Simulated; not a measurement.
# Si3Cu4Nb5, r2SCAN: a self-consistent calculation at fixed positions

Program: an electronic-structure code (development build), plane waves with its own PAW datasets. The cell is a crystal's, with a point defect. It was generated, and needn't be a real material.

## Input

Lengths are in Å, energies in eV and positions fractional. Keys for the starting density, mixing and convergence are left out.

```yaml
crystal:
  lattice:
    - [0.025004, 0.022448, 3.623282]
    - [5.26164, -5.222395, 1.815258]
    - [5.151019, 5.136778, -1.744486]
  atoms:
    - { symbol: Si, position: [0.246494, 0.201893, 0.680382] }
    - { symbol: Si, position: [0.713991, 0.819528, 0.312844] }
    - { symbol: Si, position: [0.588373, 0.707719, 0.796018] }
    - { symbol: Cu, position: [0.363167, 0.710181, 0.463686] }
    - { symbol: Cu, position: [0.093512, 0.520371, 0.690925] }
    - { symbol: Cu, position: [0.570932, 0.311343, 0.537464] }
    - { symbol: Cu, position: [0.93706, 0.477385, 0.302055] }
    - { symbol: Nb, position: [0.083545, 0.063986, 0.300977] }
    - { symbol: Nb, position: [0.150635, 0.686535, 0.0684] }
    - { symbol: Nb, position: [0.844076, 0.918135, 0.661425] }
    - { symbol: Nb, position: [0.846716, 0.302558, 0.923551] }
    - { symbol: Nb, position: [0.492261, 0.999194, 0.999366] }
kpoints:
  mp_grid: { grid: [5, 3, 3], shift: [0.0, 0.0, 0.5] }
magnetization:
  spin_polarized: false
scf:
  occupations: { method: fermi_dirac }
  lower_state_search: "off"
hamiltonian:
  pseudopotentials: { kind: paw }
  xc: r2scan
basis:
  ecutwfc: 500
```

## Result

- Free energy: -51261.5451 eV per cell, -4271.7954 eV per atom (its zero depends on the PAW datasets)
- Energy extrapolated to zero smearing: -51261.4358 eV per cell
- Valence electrons: 153
- k-points at the start of the run: 23
- Spin: not polarised

Electrons near each atom are the smooth valence density's integral over a sphere (radii in Å: Si 1.40, Cu 1.40, Nb 1.40). The spheres may overlap, only waves up to 11 Å⁻¹ are summed, and the values aren't ionic charges.

| Atom | Electrons |
|---|---|
| Si 1 | 3.97 |
| Si 2 | 4.02 |
| Si 3 | 3.89 |
| Cu 4 | 18.99 |
| Cu 5 | 18.82 |
| Cu 6 | 18.86 |
| Cu 7 | 18.40 |
| Nb 8 | 11.22 |
| Nb 9 | 11.21 |
| Nb 10 | 11.37 |
| Nb 11 | 11.14 |
| Nb 12 | 11.38 |

Long-wave Fourier components of the smooth valence density, as its integral over the cell times exp(-iG·r), in electrons:

| h k l | d, Å | Re | Im |
|---|---|---|---|
| 0 1 0 | 7.412 | -21.6 | 4.44 |
| 0 0 1 | 7.290 | -26.7 | 2.32 |
| 0 1 1 | 5.205 | 22.8 | -3.76 |
| 0 1 -1 | 5.190 | 11.7 | 1.25 |
| 0 2 0 | 3.706 | 7.16 | 3.82 |
| 0 0 2 | 3.645 | 8.31 | -2.35 |
| 1 1 0 | 3.436 | 2.91 | 5.72 |
| 1 0 0 | 3.434 | 13.7 | -4.57 |
| 1 1 -1 | 3.407 | 8.69 | -4.33 |
| 1 0 -1 | 3.407 | 13.1 | 9.66 |
| 0 2 1 | 3.308 | -1.06 | -9.19 |
| 0 2 -1 | 3.300 | 16.8 | -2.65 |
| 0 1 2 | 3.275 | 13.1 | 1.44 |
| 0 1 -2 | 3.267 | 7.15 | 0.67 |

This state isn't known to be the ground state.
